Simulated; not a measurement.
# F6Rb2Co, PBE: a self-consistent calculation at fixed positions

Program: an electronic-structure code (development build), plane waves with its own PAW datasets. The cell is disordered. It was generated, and needn't be a real material.

## Input

Lengths are in Å, energies in eV and positions fractional. Keys for the starting density, mixing and convergence are left out.

```yaml
crystal:
  lattice:
    - [4.772143, 0.470993, -0.191566]
    - [-0.038655, 5.133896, 0.451714]
    - [0.700852, 0.430531, 6.267354]
  atoms:
    - { symbol: F, position: [0.305835, 0.397258, 0.837227] }
    - { symbol: F, position: [0.152089, 0.86482, 0.220237] }
    - { symbol: F, position: [0.755672, 0.869731, 0.22798] }
    - { symbol: F, position: [0.901634, 0.044275, 0.390106] }
    - { symbol: F, position: [0.327396, 0.823413, 0.899992] }
    - { symbol: F, position: [0.892293, 0.317324, 0.17933] }
    - { symbol: Rb, position: [0.79992, 0.629925, 0.692701] }
    - { symbol: Rb, position: [0.376302, 0.269604, 0.380635] }
    - { symbol: Co, position: [0.958087, 0.070284, 0.940728] }
kpoints:
  mp_grid: { grid: [4, 4, 3], shift: [0.5, 0.5, 0.5] }
magnetization:
  spin_polarized: false
scf:
  occupations: { method: fermi_dirac }
  lower_state_search: "off"
hamiltonian:
  pseudopotentials: { kind: paw }
  xc: pbe
basis:
  ecutwfc: 420
```

## Result

- Free energy: -16501.1186 eV per cell, -1833.4576 eV per atom (its zero depends on the PAW datasets)
- Energy extrapolated to zero smearing: -16500.8440 eV per cell
- Valence electrons: 77
- k-points at the start of the run: 24
- Spin: not polarised

Electrons near each atom are the smooth valence density's integral over a sphere (radii in Å: F 0.96, Rb 1.40, Co 1.39). The spheres may overlap, only waves up to 11 Å⁻¹ are summed, and the values aren't ionic charges.

| Atom | Electrons |
|---|---|
| F 1 | 6.59 |
| F 2 | 6.58 |
| F 3 | 6.59 |
| F 4 | 6.62 |
| F 5 | 6.58 |
| F 6 | 6.62 |
| Rb 7 | 7.49 |
| Rb 8 | 7.48 |
| Co 9 | 15.95 |

Long-wave Fourier components of the smooth valence density, as its integral over the cell times exp(-iG·r), in electrons:

| h k l | d, Å | Re | Im |
|---|---|---|---|
| 0 0 1 | 6.233 | 15.5 | -6.30 |
| 0 1 0 | 5.078 | 17.9 | -4.30 |
| 1 0 0 | 4.771 | 20.3 | 2.27 |
| 0 1 1 | 4.258 | 6.17 | -10.9 |
| 1 0 1 | 3.913 | 16.3 | -9.62 |
| 0 1 -1 | 3.679 | 10.8 | 10.1 |
| 1 0 -1 | 3.675 | 3.70 | 1.25 |
| 1 1 0 | 3.617 | 15.8 | 0.18 |
| 1 1 1 | 3.362 | 17.2 | -11.7 |
| 1 -1 0 | 3.352 | 16.4 | 9.81 |
| 0 0 2 | 3.116 | -7.42 | 17.8 |
| 1 -1 -1 | 3.019 | -0.05 | 6.36 |
| 1 1 -1 | 2.937 | 11.0 | -5.15 |
| 1 -1 1 | 2.890 | -1.33 | 12.8 |

This state isn't known to be the ground state.
